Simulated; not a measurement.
# Ti2Cl4, PBE +U: a self-consistent calculation at fixed positions

Program: an electronic-structure code (development build), plane waves with its own PAW datasets. The cell is a known structure type with other elements put in, at an estimated volume. It was generated, and needn't be a real material.

## Input

Lengths are in Å, energies in eV and positions fractional. Keys for the starting density, mixing and convergence are left out.

```yaml
crystal:
  lattice:
    - [6.03541298, 0.0, 0.0]
    - [0.0, 6.03541298, 0.0]
    - [0.0, 0.0, 3.96738884]
  atoms:
    - { symbol: Ti, position: [0.0, 0.0, 0.0], spin: 2.0 }
    - { symbol: Ti, position: [0.5, 0.5, 0.5], spin: 2.0 }
    - { symbol: Cl, position: [0.304, 0.304, 0.0] }
    - { symbol: Cl, position: [0.696, 0.696, 0.0] }
    - { symbol: Cl, position: [0.804, 0.196, 0.5] }
    - { symbol: Cl, position: [0.196, 0.804, 0.5] }
kpoints:
  mp_grid: { grid: [3, 3, 5], shift: [0.0, 0.0, 0.5] }
magnetization:
  spin_polarized: true
scf:
  occupations: { method: fermi_dirac, width: 0.0307 }
hamiltonian:
  pseudopotentials: { kind: paw }
  xc: pbe
  hubbard:
    projectors: all-electron-ortho-atomic
    sites: [{ species: Ti, l: d, u_eff: 5.54 }]
basis:
  ecutwfc: 420
```

## Result

- Free energy: -9321.8736 eV per cell, -1553.6456 eV per atom (its zero depends on the PAW datasets)
- Energy extrapolated to zero smearing: -9321.8736 eV per cell
- Valence electrons: 52
- k-points at the start of the run: 9
- Spin: collinear
- Total spin moment of the cell: about 4.0 μB

Electrons near each atom are the smooth valence density's integral over a sphere (radii in Å: Ti 1.40, Cl 1.28). The spheres may overlap, only waves up to 11 Å⁻¹ are summed, and the values aren't ionic charges. The spin moments are the program's own, from other spheres that don't overlap.

| Atom | Electrons | Spin moment, μB |
|---|---|---|
| Ti 1 | 10.57 | 1.62 |
| Ti 2 | 10.57 | 1.62 |
| Cl 3 | 6.30 | 0.00 |
| Cl 4 | 6.30 | 0.00 |
| Cl 5 | 6.30 | 0.00 |
| Cl 6 | 6.30 | 0.00 |

Long-wave Fourier components of the smooth valence density, as its integral over the cell times exp(-iG·r), in electrons:

| h k l | d, Å | Re | Im |
|---|---|---|---|
| 1 1 0 | 4.268 | 20.1 | 0.00 |
| 1 -1 0 | 4.268 | 20.1 | 0.00 |
| 0 1 1 | 3.315 | 10.1 | 0.00 |
| 0 1 -1 | 3.315 | 10.1 | 0.00 |
| 1 0 1 | 3.315 | 10.1 | 0.00 |
| 1 0 -1 | 3.315 | 10.1 | 0.00 |
| 0 2 0 | 3.018 | 3.66 | 0.00 |
| 2 0 0 | 3.018 | 3.66 | 0.00 |
| 1 1 1 | 2.906 | -12.0 | 0.00 |
| 1 1 -1 | 2.906 | -12.0 | 0.00 |
| 1 -1 1 | 2.906 | 12.0 | 0.00 |
| 1 -1 -1 | 2.906 | 12.0 | 0.00 |
| 1 2 0 | 2.699 | 7.10 | 0.00 |
| 1 -2 0 | 2.699 | -7.10 | 0.00 |

This state isn't known to be the ground state.
